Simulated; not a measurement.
# Mg2Cl4O4H8, a composed functional: a self-consistent calculation at fixed positions

Program: an electronic-structure code (development build), plane waves with its own PAW datasets. The cell is a slab in vacuum. It was generated, and needn't be a real material.

## Input

Lengths are in Å, energies in eV and positions fractional. Keys for the starting density, mixing and convergence are left out.

```yaml
crystal:
  lattice:
    - [7.989445, 0.0, 0.0]
    - [0.431717, 3.613517, 0.0]
    - [0.0, 0.0, 23.66608234]
  atoms:
    - { symbol: Mg, position: [0.392165, 0.0215, 0.46740619] }
    - { symbol: Mg, position: [0.880422, 0.055005, 0.63799534] }
    - { symbol: Cl, position: [0.636532, 0.449812, 0.46554961] }
    - { symbol: Cl, position: [0.12135, 0.516148, 0.6408362] }
    - { symbol: Cl, position: [0.145047, 0.592077, 0.46471494] }
    - { symbol: Cl, position: [0.654398, 0.60353, 0.63868215] }
    - { symbol: O, position: [0.895444, 0.030902, 0.3702639] }
    - { symbol: O, position: [0.388913, 0.045161, 0.54779116] }
    - { symbol: O, position: [0.397516, 0.031555, 0.38274812] }
    - { symbol: O, position: [0.892495, 0.054669, 0.55406695] }
    - { symbol: H, position: [0.992275, 0.975682, 0.39257434] }
    - { symbol: H, position: [0.483307, 0.046027, 0.57029058] }
    - { symbol: H, position: [0.783733, 0.034644, 0.39445717] }
    - { symbol: H, position: [0.295751, 0.074657, 0.57118213] }
    - { symbol: H, position: [0.293611, 0.05137, 0.35951902] }
    - { symbol: H, position: [0.779465, 0.06425, 0.53249144] }
    - { symbol: H, position: [0.49754, 0.992641, 0.3591638] }
    - { symbol: H, position: [0.997063, 0.03843, 0.53393943] }
kpoints:
  mp_grid: { grid: [3, 5, 1], shift: [0.5, 0.5, 0.0] }
magnetization:
  spin_polarized: false
scf:
  occupations: { method: fermi_dirac, width: 0.0897 }
  lower_state_search: "off"
hamiltonian:
  pseudopotentials: { kind: paw }
  xc: { exchange: { rpw86: 0.56, b88: 0.44 }, correlation: pbesol }
efield:
  axis: 3
  dipole_correction: true
  amplitude: -0.096
basis:
  ecutwfc: 420
```

## Result

- Free energy: -10666.0354 eV per cell, -592.5575 eV per atom (its zero depends on the PAW datasets)
- Energy extrapolated to zero smearing: -10666.0354 eV per cell
- Valence electrons: 80
- k-points at the start of the run: 8
- Spin: not polarised

Electrons near each atom are the smooth valence density's integral over a sphere (radii in Å: Mg 1.40, Cl 1.28, O 0.95, H 0.66). The spheres may overlap, only waves up to 11 Å⁻¹ are summed, and the values aren't ionic charges.

| Atom | Electrons |
|---|---|
| Mg 1 | 9.29 |
| Mg 2 | 8.98 |
| Cl 3 | 6.22 |
| Cl 4 | 6.20 |
| Cl 5 | 6.22 |
| Cl 6 | 6.22 |
| O 7 | 5.91 |
| O 8 | 6.13 |
| O 9 | 6.00 |
| O 10 | 5.99 |
| H 11 | 1.13 |
| H 12 | 1.16 |
| H 13 | 0.84 |
| H 14 | 1.15 |
| H 15 | 0.97 |
| H 16 | 0.87 |
| H 17 | 1.02 |
| H 18 | 1.05 |

Long-wave Fourier components of the smooth valence density, as its integral over the cell times exp(-iG·r), in electrons:

| h k l | d, Å | Re | Im |
|---|---|---|---|
| 0 0 1 | 23.666 | -64.9 | 7.13 |
| 0 0 2 | 11.833 | 29.7 | -6.98 |
| 1 0 0 | 7.933 | 0.42 | 1.19 |
| 0 0 3 | 7.889 | 3.12 | -0.85 |
| 1 0 1 | 7.522 | -3.80 | 8.23 |
| 1 0 -1 | 7.522 | 8.39 | -5.78 |
| 1 0 2 | 6.589 | 0.56 | -16.5 |
| 1 0 -2 | 6.589 | -16.9 | 3.47 |
| 0 0 4 | 5.917 | -15.8 | 9.79 |
| 1 0 3 | 5.594 | 5.39 | 18.5 |
| 1 0 -3 | 5.594 | 19.2 | 2.56 |
| 1 0 4 | 4.743 | -8.45 | -13.2 |
| 1 0 -4 | 4.743 | -13.7 | -6.55 |
| 0 0 5 | 4.733 | 7.41 | -12.7 |

This state isn't known to be the ground state.
